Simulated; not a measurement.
# Cd2Cr2O8, PBE +U: a self-consistent calculation at fixed positions

Program: an electronic-structure code (development build), plane waves with its own PAW datasets. The cell matches entry 1008084 of the Crystallography Open Database, at 1.048 times its volume per atom.

## Input

Lengths are in Å, energies in eV and positions fractional. Keys for the starting density, mixing and convergence are left out.

```yaml
crystal:
  lattice:
    - [2.88419606, 4.43093382, 0.0]
    - [2.88419606, -4.43093382, 0.0]
    - [0.0, 0.0, -7.03625992]
  atoms:
    - { symbol: Cd, position: [0.0, 0.0, 0.0] }
    - { symbol: Cd, position: [0.0, 0.0, 0.5] }
    - { symbol: Cr, position: [0.355, 0.645, 0.75], spin: 3.0 }
    - { symbol: Cr, position: [0.645, 0.355, 0.25], spin: 3.0 }
    - { symbol: O, position: [0.24, 0.76, 0.97] }
    - { symbol: O, position: [0.76, 0.24, 0.47] }
    - { symbol: O, position: [0.76, 0.24, 0.03] }
    - { symbol: O, position: [0.24, 0.76, 0.53] }
    - { symbol: O, position: [0.24, 0.28, 0.75] }
    - { symbol: O, position: [0.76, 0.72, 0.25] }
    - { symbol: O, position: [0.28, 0.24, 0.25] }
    - { symbol: O, position: [0.72, 0.76, 0.75] }
kpoints:
  mp_grid: { grid: [4, 4, 3], shift: [0.0, 0.0, 0.0] }
magnetization:
  spin_polarized: true
scf:
  occupations: { method: fermi_dirac }
  lower_state_search: "off"
hamiltonian:
  pseudopotentials: { kind: paw }
  xc: pbe
  hubbard:
    projectors: all-electron-ortho-atomic
    sites: [{ species: Cr, l: d, u_eff: 5.42 }]
total_charge: -1
basis:
  ecutwfc: 420
```

## Result

- Free energy: -27781.7470 eV per cell, -2315.1456 eV per atom (its zero depends on the PAW datasets)
- Energy extrapolated to zero smearing: -27781.6690 eV per cell
- Valence electrons: 117
- k-points at the start of the run: 14
- Spin: collinear
- Total spin moment of the cell: about 1.0 μB

Electrons near each atom are the smooth valence density's integral over a sphere (radii in Å: Cd 1.40, Cr 1.40, O 0.95). The spheres may overlap, only waves up to 11 Å⁻¹ are summed, and the values aren't ionic charges. The spin moments are the program's own, from other spheres that don't overlap.

| Atom | Electrons | Spin moment, μB |
|---|---|---|
| Cd 1 | 18.81 | -0.05 |
| Cd 2 | 18.81 | -0.05 |
| Cr 3 | 14.70 | 1.53 |
| Cr 4 | 14.70 | 1.53 |
| O 5 | 5.55 | -0.41 |
| O 6 | 5.55 | -0.41 |
| O 7 | 5.55 | -0.41 |
| O 8 | 5.55 | -0.41 |
| O 9 | 5.64 | -0.23 |
| O 10 | 5.64 | -0.23 |
| O 11 | 5.64 | -0.23 |
| O 12 | 5.64 | -0.23 |

Long-wave Fourier components of the smooth valence density, as its integral over the cell times exp(-iG·r), in electrons:

| h k l | d, Å | Re | Im |
|---|---|---|---|
| 1 0 0 | 4.834 | 19.4 | 0.00 |
| 0 1 0 | 4.834 | 19.4 | 0.00 |
| 1 -1 0 | 4.431 | 26.4 | 0.00 |
| 0 1 1 | 3.985 | -20.7 | 0.00 |
| 0 1 -1 | 3.985 | 20.7 | 0.00 |
| 1 0 1 | 3.985 | 20.7 | 0.00 |
| 1 0 -1 | 3.985 | -20.7 | 0.00 |
| 1 -1 1 | 3.749 | -24.5 | 0.00 |
| 1 -1 -1 | 3.749 | 24.5 | 0.00 |
| 0 0 2 | 3.518 | 7.90 | 0.00 |
| 1 1 0 | 2.884 | 44.0 | 0.00 |
| 0 1 2 | 2.845 | 38.9 | 0.00 |
| 0 1 -2 | 2.845 | 38.9 | 0.00 |
| 1 0 2 | 2.845 | 38.9 | 0.00 |

This state isn't known to be the ground state.
